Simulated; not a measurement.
# Bi2Cd2O2S4, PBEsol: a self-consistent calculation at fixed positions

Program: an electronic-structure code (development build), plane waves with its own PAW datasets. The cell is a crystal's, with a point defect. It was generated, and needn't be a real material.

## Input

Lengths are in Å, energies in eV and positions fractional. Keys for the starting density, mixing and convergence are left out.

```yaml
crystal:
  lattice:
    - [0.057184, 3.697878, 0.02011]
    - [6.289249, -1.756456, -0.057226]
    - [0.243925, -0.045481, -8.919468]
  atoms:
    - { symbol: Bi, position: [0.322037, 0.550525, 0.300303] }
    - { symbol: Bi, position: [0.72497, 0.439939, 0.705891] }
    - { symbol: Cd, position: [0.997653, 0.015688, 0.476692] }
    - { symbol: O, position: [0.028974, 0.009298, 0.993934] }
    - { symbol: Cd, position: [0.647785, 0.285317, 0.072093] }
    - { symbol: O, position: [0.332579, 0.732488, 0.930619] }
    - { symbol: S, position: [0.888708, 0.819405, 0.266409] }
    - { symbol: S, position: [0.052954, 0.140521, 0.733691] }
    - { symbol: S, position: [0.401666, 0.724806, 0.546933] }
    - { symbol: S, position: [0.666377, 0.284277, 0.43906] }
kpoints:
  mp_grid: { grid: [5, 3, 2], shift: [0.5, 0.0, 0.5] }
magnetization:
  spin_polarized: false
scf:
  occupations: { method: fermi_dirac }
  lower_state_search: "off"
hamiltonian:
  pseudopotentials: { kind: paw }
  xc: pbesol
basis:
  ecutwfc: 420
```

## Result

- Free energy: -45504.6955 eV per cell, -4550.4696 eV per atom (its zero depends on the PAW datasets)
- Energy extrapolated to zero smearing: -45504.5787 eV per cell
- Valence electrons: 106
- k-points at the start of the run: 15
- Spin: not polarised

Electrons near each atom are the smooth valence density's integral over a sphere (radii in Å: Bi 1.40, Cd 1.40, O 0.95, S 1.32). The spheres may overlap, only waves up to 11 Å⁻¹ are summed, and the values aren't ionic charges.

| Atom | Electrons |
|---|---|
| Bi 1 | 12.96 |
| Bi 2 | 12.73 |
| Cd 3 | 19.09 |
| O 4 | 5.19 |
| Cd 5 | 18.48 |
| O 6 | 5.17 |
| S 7 | 5.48 |
| S 8 | 5.23 |
| S 9 | 5.38 |
| S 10 | 5.48 |

Long-wave Fourier components of the smooth valence density, as its integral over the cell times exp(-iG·r), in electrons:

| h k l | d, Å | Re | Im |
|---|---|---|---|
| 0 0 1 | 8.917 | -9.90 | -8.60 |
| 0 1 0 | 6.312 | -1.22 | -13.8 |
| 0 1 1 | 5.239 | -5.53 | -8.50 |
| 0 1 -1 | 5.069 | -10.0 | -9.13 |
| 0 0 2 | 4.458 | 15.0 | -2.40 |
| 0 1 2 | 3.703 | 11.6 | -1.18 |
| 0 1 -2 | 3.583 | 41.9 | -12.8 |
| 1 0 0 | 3.577 | 4.09 | 9.85 |
| 1 -1 0 | 3.519 | 7.00 | -6.04 |
| 1 0 -1 | 3.321 | -10.2 | 1.30 |
| 1 0 1 | 3.319 | -19.0 | 8.24 |
| 1 -1 -1 | 3.296 | -24.3 | -8.33 |
| 1 -1 1 | 3.251 | -12.0 | -12.4 |
| 0 2 0 | 3.156 | 6.05 | 2.23 |

This state isn't known to be the ground state.
